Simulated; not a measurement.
# Ba2YCl6Pb, PBEsol: a self-consistent calculation at fixed positions

Program: an electronic-structure code (development build), plane waves with its own PAW datasets. The cell is a known structure type with other elements put in, at an estimated volume, with no exact symmetry. It was generated, and needn't be a real material.

## Input

Lengths are in Å, energies in eV and positions fractional. Keys for the starting density, mixing and convergence are left out.

```yaml
crystal:
  lattice:
    - [-0.00557205, 4.91398647, 4.93218356]
    - [4.93225851, -0.01318564, 4.93979716]
    - [4.91749298, 4.90683255, 0.00158088]
  atoms:
    - { symbol: Ba, position: [0.229836, 0.25491, 0.256097] }
    - { symbol: Ba, position: [0.760039, 0.750883, 0.765768] }
    - { symbol: "Y", position: [0.50064, 0.519859, 0.468187] }
    - { symbol: Cl, position: [0.757636, 0.263942, 0.245575] }
    - { symbol: Cl, position: [0.246968, 0.743149, 0.246889] }
    - { symbol: Cl, position: [0.24896, 0.740018, 0.765832] }
    - { symbol: Cl, position: [0.758278, 0.240001, 0.744352] }
    - { symbol: Cl, position: [0.275001, 0.252297, 0.731599] }
    - { symbol: Cl, position: [0.752491, 0.775729, 0.236328] }
    - { symbol: Pb, position: [0.014377, 0.026499, 0.959882] }
kpoints:
  mp_grid: { grid: [3, 3, 3], shift: [0.5, 0.0, 0.5] }
magnetization:
  spin_polarized: false
scf:
  occupations: { method: fermi_dirac, width: 0.016 }
  lower_state_search: "off"
hamiltonian:
  pseudopotentials: { kind: paw }
  xc: pbesol
basis:
  ecutwfc: 420
```

## Result

- Free energy: -33650.2589 eV per cell, -3365.0259 eV per atom (its zero depends on the PAW datasets)
- Energy extrapolated to zero smearing: -33650.2536 eV per cell
- Valence electrons: 87
- k-points at the start of the run: 14
- Spin: not polarised

Electrons near each atom are the smooth valence density's integral over a sphere (radii in Å: Ba 1.40, Y 1.40, Cl 1.28, Pb 1.40). The spheres may overlap, only waves up to 11 Å⁻¹ are summed, and the values aren't ionic charges.

| Atom | Electrons |
|---|---|
| Ba 1 | 7.37 |
| Ba 2 | 7.37 |
| Y 3 | 9.52 |
| Cl 4 | 6.38 |
| Cl 5 | 6.39 |
| Cl 6 | 6.37 |
| Cl 7 | 6.40 |
| Cl 8 | 6.40 |
| Cl 9 | 6.34 |
| Pb 10 | 12.49 |

Long-wave Fourier components of the smooth valence density, as its integral over the cell times exp(-iG·r), in electrons:

| h k l | d, Å | Re | Im |
|---|---|---|---|
| 0 1 0 | 5.702 | 2.53 | -0.86 |
| 1 0 0 | 5.691 | 3.93 | -0.89 |
| 1 1 1 | 5.682 | 1.09 | -0.60 |
| 0 0 1 | 5.680 | 3.43 | 1.00 |
| 1 1 0 | 4.935 | 16.7 | -2.00 |
| 0 1 1 | 4.928 | 16.9 | 4.18 |
| 1 0 1 | 4.917 | 16.8 | 3.19 |
| 1 2 1 | 3.490 | 15.1 | 0.58 |
| 1 -1 0 | 3.488 | 15.0 | 2.54 |
| 0 1 -1 | 3.485 | 14.1 | -3.48 |
| 1 0 -1 | 3.484 | 14.5 | -2.19 |
| 2 1 1 | 3.481 | 14.9 | -0.42 |
| 1 1 2 | 3.473 | 14.4 | 3.03 |
| 1 2 0 | 2.978 | -0.68 | -1.57 |

This state isn't known to be the ground state.
